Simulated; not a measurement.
# InNDy3Ga2Pt2Mn2, PBE +U: a self-consistent calculation at fixed positions

Program: an electronic-structure code (development build), plane waves with its own PAW datasets. The cell is a stack of two films. It was generated, and needn't be a real material.

## Input

Lengths are in Å, energies in eV and positions fractional. Keys for the starting density, mixing and convergence are left out.

```yaml
crystal:
  lattice:
    - [5.164643, 0.032505, 0.172141]
    - [0.02859, 4.441722, -0.080435]
    - [0.301616, -0.160232, 9.152277]
  atoms:
    - { symbol: In, position: [0.575834, 0.970732, 0.124451] }
    - { symbol: "N", position: [0.077942, 0.461474, 0.385441] }
    - { symbol: Dy, position: [0.571823, 0.479398, 0.376794] }
    - { symbol: Dy, position: [0.08725, 0.979291, 0.380809] }
    - { symbol: Dy, position: [0.097367, 0.473875, 0.127604] }
    - { symbol: Ga, position: [0.909901, 0.285996, 0.762343] }
    - { symbol: Ga, position: [0.395266, 0.789057, 0.623031] }
    - { symbol: Pt, position: [0.409888, 0.262909, 0.75794] }
    - { symbol: Pt, position: [0.90236, 0.786787, 0.6227] }
    - { symbol: Mn, position: [0.165867, 0.789337, 0.907667] }
    - { symbol: Mn, position: [0.640288, 0.778028, 0.892499] }
kpoints:
  mp_grid: { grid: [4, 4, 2], shift: [0.0, 0.5, 0.0] }
magnetization:
  spin_polarized: true
scf:
  occupations: { method: fermi_dirac }
hamiltonian:
  pseudopotentials: { kind: paw }
  xc: pbe
  hubbard:
    projectors: all-electron-ortho-atomic
    sites:
      - { species: Dy, l: f, u: 3.74, j: 0.4 }
      - { species: Mn, l: d, u: 4.92, j: 0.88 }
basis:
  ecutwfc: 420
```

## Result

- Free energy: -78205.1852 eV per cell, -7109.5623 eV per atom (its zero depends on the PAW datasets)
- Energy extrapolated to zero smearing: -78205.0306 eV per cell
- Valence electrons: 170
- k-points at the start of the run: 16
- Spin: collinear
- Total spin moment of the cell: about 13.6 μB

Electrons near each atom are the smooth valence density's integral over a sphere (radii in Å: In 1.40, N 1.02, Dy 1.40, Ga 1.40, Pt 1.40, Mn 1.40). The spheres may overlap, only waves up to 11 Å⁻¹ are summed, and the values aren't ionic charges. The spin moments are the program's own, from other spheres that don't overlap.

| Atom | Electrons | Spin moment, μB |
|---|---|---|
| In 1 | 11.75 | -0.01 |
| N 2 | 4.85 | -0.04 |
| Dy 3 | 17.89 | 4.54 |
| Dy 4 | 18.18 | 4.80 |
| Dy 5 | 18.01 | 4.38 |
| Ga 6 | 12.18 | 0.00 |
| Ga 7 | 12.41 | 0.01 |
| Pt 8 | 17.09 | -0.03 |
| Pt 9 | 17.21 | 0.00 |
| Mn 10 | 14.20 | -4.14 |
| Mn 11 | 14.49 | 3.50 |

Long-wave Fourier components of the smooth valence density, as its integral over the cell times exp(-iG·r), in electrons:

| h k l | d, Å | Re | Im |
|---|---|---|---|
| 0 0 1 | 9.133 | -5.26 | 15.4 |
| 1 0 0 | 5.156 | 5.73 | -9.62 |
| 1 0 1 | 4.623 | -7.87 | -10.1 |
| 0 0 2 | 4.566 | -14.9 | 11.6 |
| 0 1 0 | 4.439 | -2.39 | 22.1 |
| 1 0 -1 | 4.367 | 1.83 | 4.17 |
| 0 1 -1 | 4.051 | 6.46 | -9.52 |
| 0 1 1 | 3.937 | -8.73 | 11.4 |
| 1 0 2 | 3.537 | 3.86 | -5.86 |
| 1 1 0 | 3.389 | -0.78 | 0.92 |
| 1 -1 0 | 3.340 | 3.89 | -2.76 |
| 1 0 -2 | 3.311 | 3.22 | 3.89 |
| 0 1 -2 | 3.242 | 2.05 | 27.6 |
| 1 -1 1 | 3.211 | -22.5 | 20.5 |

This state isn't known to be the ground state. An open f shell has many self-consistent states, and a run often ends in a higher one.
